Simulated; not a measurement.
# Mo4Se4, B3LYP: a self-consistent calculation at fixed positions

Program: an electronic-structure code (development build), plane waves with its own PAW datasets. The cell is a known structure type with other elements put in, at an estimated volume. It was generated, and needn't be a real material.

## Input

Lengths are in Å, energies in eV and positions fractional. Keys for the starting density, mixing and convergence are left out.

```yaml
crystal:
  lattice:
    - [6.033423, 0.0, 0.0]
    - [0.0, 5.610024, 0.0]
    - [0.0, 0.0, 3.570016]
  atoms:
    - { symbol: Mo, position: [0.189, 0.002, 0.25] }
    - { symbol: Mo, position: [0.811, 0.998, 0.75] }
    - { symbol: Mo, position: [0.689, 0.498, 0.75] }
    - { symbol: Mo, position: [0.311, 0.502, 0.25] }
    - { symbol: Se, position: [0.572, 0.231, 0.25] }
    - { symbol: Se, position: [0.428, 0.769, 0.75] }
    - { symbol: Se, position: [0.072, 0.269, 0.75] }
    - { symbol: Se, position: [0.928, 0.731, 0.25] }
kpoints:
  mp_grid: { grid: [2, 2, 4], shift: [0, 0, 0] }
magnetization:
  spin_polarized: false
scf:
  occupations: { method: fermi_dirac }
hamiltonian:
  pseudopotentials: { kind: paw }
  xc: b3lyp
basis:
  ecutwfc: 420
```

## Result

The hybrid ran on the mesh above. Its free energy and density were then corrected to a 3×3×5 mesh, by adding the change that a BLYP run showed between the two meshes.

- Free energy: -41780.1767 eV per cell, -5222.5221 eV per atom (its zero depends on the PAW datasets)
- Valence electrons: 120
- k-points at the start of the run: 12
- Spin: not polarised

Electrons near each atom are the smooth valence density's integral over a sphere (radii in Å: Mo 1.40, Se 1.40). The spheres may overlap, only waves up to 11 Å⁻¹ are summed, and the values aren't ionic charges.

| Atom | Electrons |
|---|---|
| Mo 1 | 13.33 |
| Mo 2 | 13.33 |
| Mo 3 | 13.33 |
| Mo 4 | 13.33 |
| Se 5 | 15.92 |
| Se 6 | 15.92 |
| Se 7 | 15.92 |
| Se 8 | 15.92 |

Long-wave Fourier components of the smooth valence density, as its integral over the cell times exp(-iG·r), in electrons:

| h k l | d, Å | Re | Im |
|---|---|---|---|
| 1 1 0 | 4.108 | 9.71 | 0.00 |
| 1 -1 0 | 4.108 | 9.71 | 0.00 |
| 1 0 1 | 3.072 | -10.3 | 0.00 |
| 1 0 -1 | 3.072 | 10.3 | 0.00 |
| 2 0 0 | 3.017 | 4.60 | 0.00 |
| 0 2 0 | 2.805 | -11.5 | 0.00 |
| 1 1 1 | 2.695 | 36.1 | 0.00 |
| 1 1 -1 | 2.695 | -36.1 | 0.00 |
| 1 -1 1 | 2.695 | -36.1 | 0.00 |
| 1 -1 -1 | 2.695 | 36.1 | 0.00 |
| 2 1 0 | 2.657 | -31.5 | 0.00 |
| 2 -1 0 | 2.657 | 31.5 | 0.00 |
| 1 2 0 | 2.544 | 3.38 | 0.00 |
| 1 -2 0 | 2.544 | -3.38 | 0.00 |

This state isn't known to be the ground state.
